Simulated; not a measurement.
# CrNaO2, a composed functional: a self-consistent calculation at fixed positions

Program: an electronic-structure code (development build), plane waves with its own PAW datasets. The cell is a known structure type with other elements put in, at an estimated volume. It was generated, and needn't be a real material.

## Input

Lengths are in Å, energies in eV and positions fractional. Keys for the starting density, mixing and convergence are left out.

```yaml
crystal:
  lattice:
    - [1.49407317, 2.58780993, 0.0]
    - [-1.49407317, 2.58780993, 0.0]
    - [0.0, -1.72520329, 5.44252845]
  atoms:
    - { symbol: Cr, position: [0.5, 0.5, 0.5], spin: 3.0 }
    - { symbol: Na, position: [0.0, 0.0, 0.0] }
    - { symbol: O, position: [0.235, 0.235, 0.705] }
    - { symbol: O, position: [0.765, 0.765, 0.295] }
kpoints:
  mp_grid: { grid: [4, 4, 2], shift: [0, 0, 0] }
magnetization:
  spin_polarized: true
scf:
  occupations: { method: fermi_dirac, width: 0.0409 }
hamiltonian:
  pseudopotentials: { kind: paw }
  xc:
    exchange: pbe
    correlation: pbe
    exx: { coeff: 0.489, omega: 0.155 }
basis:
  ecutwfc: 420
```

## Result

The hybrid ran on the mesh above. Its free energy and density were then corrected to a 7×7×4 mesh, by adding the change that a PBE run showed between the two meshes.

- Free energy: -6001.2857 eV per cell, -1500.3214 eV per atom (its zero depends on the PAW datasets)
- Valence electrons: 35
- k-points at the start of the run: 14
- Spin: collinear
- Total spin moment of the cell: about 3.0 μB

Electrons near each atom are the smooth valence density's integral over a sphere (radii in Å: Cr 1.40, Na 1.40, O 0.95). The spheres may overlap, only waves up to 11 Å⁻¹ are summed, and the values aren't ionic charges. The spin moments are the program's own, from other spheres that don't overlap.

| Atom | Electrons | Spin moment, μB |
|---|---|---|
| Cr 1 | 13.63 | 2.58 |
| Na 2 | 8.52 | 0.00 |
| O 3 | 5.79 | 0.00 |
| O 4 | 5.79 | 0.00 |

Long-wave Fourier components of the smooth valence density, as its integral over the cell times exp(-iG·r), in electrons:

| h k l | d, Å | Re | Im |
|---|---|---|---|
| 0 0 1 | 5.442 | -7.12 | 0.00 |
| 0 0 2 | 2.721 | 7.78 | 0.00 |
| 0 1 0 | 2.556 | -1.23 | 0.00 |
| 1 1 -1 | 2.556 | -1.23 | 0.00 |
| 1 0 0 | 2.556 | -1.23 | 0.00 |
| 0 1 -1 | 2.467 | 6.42 | 0.00 |
| 1 1 0 | 2.467 | 6.42 | 0.00 |
| 1 0 -1 | 2.467 | 6.42 | 0.00 |
| 0 1 1 | 2.186 | 19.3 | 0.00 |
| 1 1 -2 | 2.186 | 19.3 | 0.00 |
| 1 0 1 | 2.186 | 19.3 | 0.00 |
| 0 1 -2 | 2.028 | 1.50 | 0.00 |
| 1 1 1 | 2.028 | 1.50 | 0.00 |
| 1 0 -2 | 2.028 | 1.50 | 0.00 |

This state isn't known to be the ground state.
